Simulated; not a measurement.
# AgLi2Pb, a composed functional: a self-consistent calculation at fixed positions

Program: an electronic-structure code (development build), plane waves with its own PAW datasets. The cell is strained, with displaced atoms. It was generated, and needn't be a real material.

## Input

Lengths are in Å, energies in eV and positions fractional. Keys for the starting density, mixing and convergence are left out.

```yaml
crystal:
  lattice:
    - [-0.0008, 3.279853, 3.274153]
    - [3.273364, 9.8e-05, 3.273255]
    - [3.277724, 3.283315, -0.004261]
  atoms:
    - { symbol: Ag, position: [0.767328, 0.85753, 0.736013] }
    - { symbol: Li, position: [0.241816, 0.205599, 0.275504] }
    - { symbol: Pb, position: [0.972146, 0.040321, 0.954376] }
    - { symbol: Li, position: [0.619862, 0.456532, 0.414292] }
kpoints:
  mp_grid: { grid: [5, 5, 5], shift: [0.5, 0.0, 0.5] }
magnetization:
  spin_polarized: false
scf:
  occupations: { method: methfessel_paxton, width: 0.0803 }
  lower_state_search: "off"
hamiltonian:
  pseudopotentials: { kind: paw }
  xc: { exchange: { pbe: 0.23, slater: 0.77 }, correlation: lda }
basis:
  ecutwfc: 420
```

## Result

- Free energy: -19600.8112 eV per cell, -4900.2028 eV per atom (its zero depends on the PAW datasets)
- Energy extrapolated to zero smearing: -19600.8108 eV per cell
- Valence electrons: 39
- k-points at the start of the run: 63
- Spin: not polarised

Electrons near each atom are the smooth valence density's integral over a sphere (radii in Å: Ag 1.40, Li 1.40, Pb 1.40). The spheres may overlap, only waves up to 11 Å⁻¹ are summed, and the values aren't ionic charges.

| Atom | Electrons |
|---|---|
| Ag 1 | 18.40 |
| Li 2 | 2.85 |
| Pb 3 | 12.39 |
| Li 4 | 2.91 |

Long-wave Fourier components of the smooth valence density, as the integral over the cell of the density times exp(-iG·r), in electrons:

| h k l | d, Å | Re | Im |
|---|---|---|---|
| 0 0 1 | 3.789 | 5.46 | 14.0 |
| 1 0 0 | 3.784 | 9.28 | 15.4 |
| 1 1 1 | 3.783 | -2.77 | -7.32 |
| 0 1 0 | 3.783 | 16.7 | 6.39 |
| 1 0 1 | 3.281 | -6.09 | 3.73 |
| 0 1 1 | 3.276 | -3.57 | 8.91 |
| 1 1 0 | 3.276 | -1.42 | 7.29 |
| 1 1 2 | 2.320 | 15.7 | -2.28 |
| 0 1 -1 | 2.320 | 14.7 | -9.36 |
| 1 0 -1 | 2.318 | 17.0 | -3.75 |
| 2 1 1 | 2.317 | 14.6 | -5.90 |
| 1 -1 0 | 2.317 | 15.7 | 5.87 |
| 1 2 1 | 2.315 | 10.2 | -8.75 |
| 1 0 2 | 1.980 | 2.56 | -4.40 |

This state isn't known to be the ground state.
